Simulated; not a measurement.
# H4Sb6Ag2, r2SCAN: a self-consistent calculation at fixed positions

Program: an electronic-structure code (development build), plane waves with its own PAW datasets. The cell is a known structure type with other elements put in, at an estimated volume. It was generated, and needn't be a real material.

## Input

Lengths are in Å, energies in eV and positions fractional. Keys for the starting density, mixing and convergence are left out.

```yaml
crystal:
  lattice:
    - [-4.1626, 7.204327, 0.0]
    - [4.1626, 0.0, 4.328303]
    - [4.1626, 7.204327, 0.0]
  atoms:
    - { symbol: H, position: [0.24885, 0.4977, 0.75115] }
    - { symbol: H, position: [0.75115, 0.5023, 0.24885] }
    - { symbol: H, position: [0.25, 0.5, 0.25] }
    - { symbol: H, position: [0.75, 0.5, 0.75] }
    - { symbol: Sb, position: [0.83667, 0.0, 0.32473] }
    - { symbol: Sb, position: [0.16333, 0.0, 0.67527] }
    - { symbol: Sb, position: [0.67527, 0.0, 0.16333] }
    - { symbol: Sb, position: [0.32473, 0.0, 0.83667] }
    - { symbol: Sb, position: [0.1618, 0.0, 0.1618] }
    - { symbol: Sb, position: [0.8382, 0.0, 0.8382] }
    - { symbol: Ag, position: [0.66668, 0.0, 0.66668] }
    - { symbol: Ag, position: [0.33332, 0.0, 0.33332] }
kpoints:
  mp_grid: { grid: [3, 4, 3], shift: [0.5, 0.5, 0.5] }
magnetization:
  spin_polarized: false
scf:
  occupations: { method: fermi_dirac }
  lower_state_search: "off"
hamiltonian:
  pseudopotentials: { kind: paw }
  xc: r2scan
total_charge: 2
basis:
  ecutwfc: 500
```

## Result

- Free energy: -54262.6367 eV per cell, -4521.8864 eV per atom (its zero depends on the PAW datasets)
- Energy extrapolated to zero smearing: -54262.5421 eV per cell
- Valence electrons: 130
- k-points at the start of the run: 12
- Spin: not polarised

Electrons near each atom are the smooth valence density's integral over a sphere (radii in Å: H 0.66, Sb 1.40, Ag 1.40). The spheres may overlap, only waves up to 11 Å⁻¹ are summed, and the values aren't ionic charges.

| Atom | Electrons |
|---|---|
| H 1 | 0.45 |
| H 2 | 0.45 |
| H 3 | 0.44 |
| H 4 | 0.44 |
| Sb 5 | 13.53 |
| Sb 6 | 13.53 |
| Sb 7 | 13.53 |
| Sb 8 | 13.53 |
| Sb 9 | 13.50 |
| Sb 10 | 13.50 |
| Ag 11 | 18.28 |
| Ag 12 | 18.28 |

Long-wave Fourier components of the smooth valence density, as its integral over the cell times exp(-iG·r), in electrons:

| h k l | d, Å | Re | Im |
|---|---|---|---|
| 1 0 1 | 7.204 | -1.24 | 0.00 |
| 0 0 1 | 5.539 | -1.94 | 0.00 |
| 0 1 1 | 5.539 | -1.94 | 0.00 |
| 1 0 0 | 5.539 | -1.94 | 0.00 |
| 1 -1 0 | 5.539 | -1.94 | 0.00 |
| 0 1 0 | 4.328 | 94.8 | 0.00 |
| 1 -1 -1 | 4.163 | 8.48 | 0.00 |
| 1 0 2 | 3.750 | 8.35 | 0.00 |
| 1 1 2 | 3.750 | 8.35 | 0.00 |
| 2 0 1 | 3.750 | 8.35 | 0.00 |
| 2 -1 1 | 3.750 | 8.35 | 0.00 |
| 1 1 1 | 3.710 | -1.79 | 0.00 |
| 1 -1 1 | 3.710 | -1.79 | 0.00 |
| 0 1 2 | 3.604 | -41.5 | 0.00 |

This state isn't known to be the ground state.
